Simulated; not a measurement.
# CuO4Pr2, PBE: a self-consistent calculation at fixed positions

Program: an electronic-structure code (development build), plane waves with its own PAW datasets. The cell is a slab in vacuum. It was generated, and needn't be a real material.

## Input

Lengths are in Å, energies in eV and positions fractional. Keys for the starting density, mixing and convergence are left out.

```yaml
crystal:
  lattice:
    - [4.044338, 0.0, 0.0]
    - [0.001487, 3.963563, 0.0]
    - [0.0, 0.0, 15.834303]
  atoms:
    - { symbol: Cu, position: [0.337779, 0.24892, 0.223485] }
    - { symbol: O, position: [0.782675, 0.270218, 0.248262] }
    - { symbol: O, position: [0.263032, 0.83976, 0.243445] }
    - { symbol: O, position: [0.782202, 0.328518, 0.018421] }
    - { symbol: O, position: [0.301287, 0.831903, 0.049938] }
    - { symbol: Pr, position: [0.859692, 0.803761, 0.349359] }
    - { symbol: Pr, position: [0.824134, 0.799721, 0.119364] }
kpoints:
  mp_grid: { grid: [5, 5, 1], shift: [0.5, 0.0, 0.0] }
magnetization:
  spin_polarized: false
scf:
  occupations: { method: fermi_dirac }
  lower_state_search: "off"
hamiltonian:
  pseudopotentials: { kind: paw }
  xc: pbe
basis:
  ecutwfc: 420
```

## Result

- Free energy: -22761.8989 eV per cell, -3251.6998 eV per atom (its zero depends on the PAW datasets)
- Energy extrapolated to zero smearing: -22761.4972 eV per cell
- Valence electrons: 69
- k-points at the start of the run: 13
- Spin: not polarised

Electrons near each atom are the smooth valence density's integral over a sphere (radii in Å: Cu 1.40, O 0.95, Pr 1.40). The spheres may overlap, only waves up to 11 Å⁻¹ are summed, and the values aren't ionic charges.

| Atom | Electrons |
|---|---|
| Cu 1 | 19.50 |
| O 2 | 5.62 |
| O 3 | 5.73 |
| O 4 | 5.29 |
| O 5 | 5.43 |
| Pr 6 | 10.38 |
| Pr 7 | 10.37 |

Long-wave Fourier components of the smooth valence density, as its integral over the cell times exp(-iG·r), in electrons:

| h k l | d, Å | Re | Im |
|---|---|---|---|
| 0 0 1 | 15.834 | 17.0 | -51.5 |
| 0 0 2 | 7.917 | -21.1 | -11.7 |
| 0 0 3 | 5.278 | 2.65 | 9.75 |
| 1 0 0 | 4.044 | -0.02 | -0.90 |
| 0 1 0 | 3.964 | 7.16 | -2.45 |
| 0 0 4 | 3.959 | 15.1 | -1.96 |
| 1 0 1 | 3.918 | -7.34 | 1.23 |
| 1 0 -1 | 3.918 | 2.92 | -2.31 |
| 0 1 1 | 3.845 | -4.70 | -7.84 |
| 0 1 -1 | 3.845 | 5.43 | 4.63 |
| 1 0 2 | 3.602 | 0.32 | 16.6 |
| 1 0 -2 | 3.602 | 10.7 | 7.65 |
| 0 1 2 | 3.544 | -5.94 | 11.8 |
| 0 1 -2 | 3.544 | -0.10 | 14.0 |

This state isn't known to be the ground state.
